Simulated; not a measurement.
# B4Au2, r2SCAN: a self-consistent calculation at fixed positions

Program: an electronic-structure code (development build), plane waves with its own PAW datasets. The cell is strained, with displaced atoms. It was generated, and needn't be a real material.

## Input

Lengths are in Å, energies in eV and positions fractional. Keys for the starting density, mixing and convergence are left out.

```yaml
crystal:
  lattice:
    - [4.767741, 2.641404, -0.022261]
    - [-1.629607, 2.711308, 0.029575]
    - [-0.029054, 0.021509, 3.46849]
  atoms:
    - { symbol: B, position: [0.194475, 0.512717, 0.527526] }
    - { symbol: B, position: [0.707534, 0.036706, 0.50043] }
    - { symbol: B, position: [0.291477, 0.983143, 0.432633] }
    - { symbol: B, position: [0.829485, 0.458189, 0.425217] }
    - { symbol: Au, position: [0.991705, 0.040511, 0.935645] }
    - { symbol: Au, position: [0.519397, 0.455804, 0.978707] }
kpoints:
  mp_grid: { grid: [4, 6, 5], shift: [0.5, 0.0, 0.5] }
magnetization:
  spin_polarized: false
scf:
  occupations: { method: fermi_dirac, width: 0.0159 }
  lower_state_search: "off"
hamiltonian:
  pseudopotentials: { kind: paw }
  xc: r2scan
basis:
  ecutwfc: 500
```

## Result

- Free energy: -26946.5049 eV per cell, -4491.0842 eV per atom (its zero depends on the PAW datasets)
- Energy extrapolated to zero smearing: -26946.5042 eV per cell
- Valence electrons: 50
- k-points at the start of the run: 60
- Spin: not polarised

Electrons near each atom are the smooth valence density's integral over a sphere (radii in Å: B 1.15, Au 1.40). The spheres may overlap, only waves up to 11 Å⁻¹ are summed, and the values aren't ionic charges.

| Atom | Electrons |
|---|---|
| B 1 | 3.23 |
| B 2 | 3.29 |
| B 3 | 3.11 |
| B 4 | 3.32 |
| Au 5 | 18.23 |
| Au 6 | 18.06 |

Long-wave Fourier components of the smooth valence density, as its integral over the cell times exp(-iG·r), in electrons:

| h k l | d, Å | Re | Im |
|---|---|---|---|
| 1 0 0 | 5.447 | 0.80 | 2.66 |
| 0 0 1 | 3.468 | 18.6 | 5.72 |
| 0 1 0 | 3.161 | 0.03 | -6.93 |
| 1 0 -1 | 2.936 | -0.94 | -0.90 |
| 1 0 1 | 2.915 | -1.36 | 4.87 |
| 1 -1 0 | 2.777 | 18.1 | -0.78 |
| 2 0 0 | 2.724 | 17.3 | -1.24 |
| 1 1 0 | 2.693 | 20.2 | -0.47 |
| 0 1 1 | 2.358 | 0.58 | -2.09 |
| 0 1 -1 | 2.315 | -1.67 | -6.37 |
| 1 -1 -1 | 2.189 | 17.0 | -5.45 |
| 2 0 -1 | 2.150 | 16.7 | -5.71 |
| 1 -1 1 | 2.146 | 14.4 | 3.18 |
| 1 1 1 | 2.140 | 14.9 | 3.78 |

This state isn't known to be the ground state.
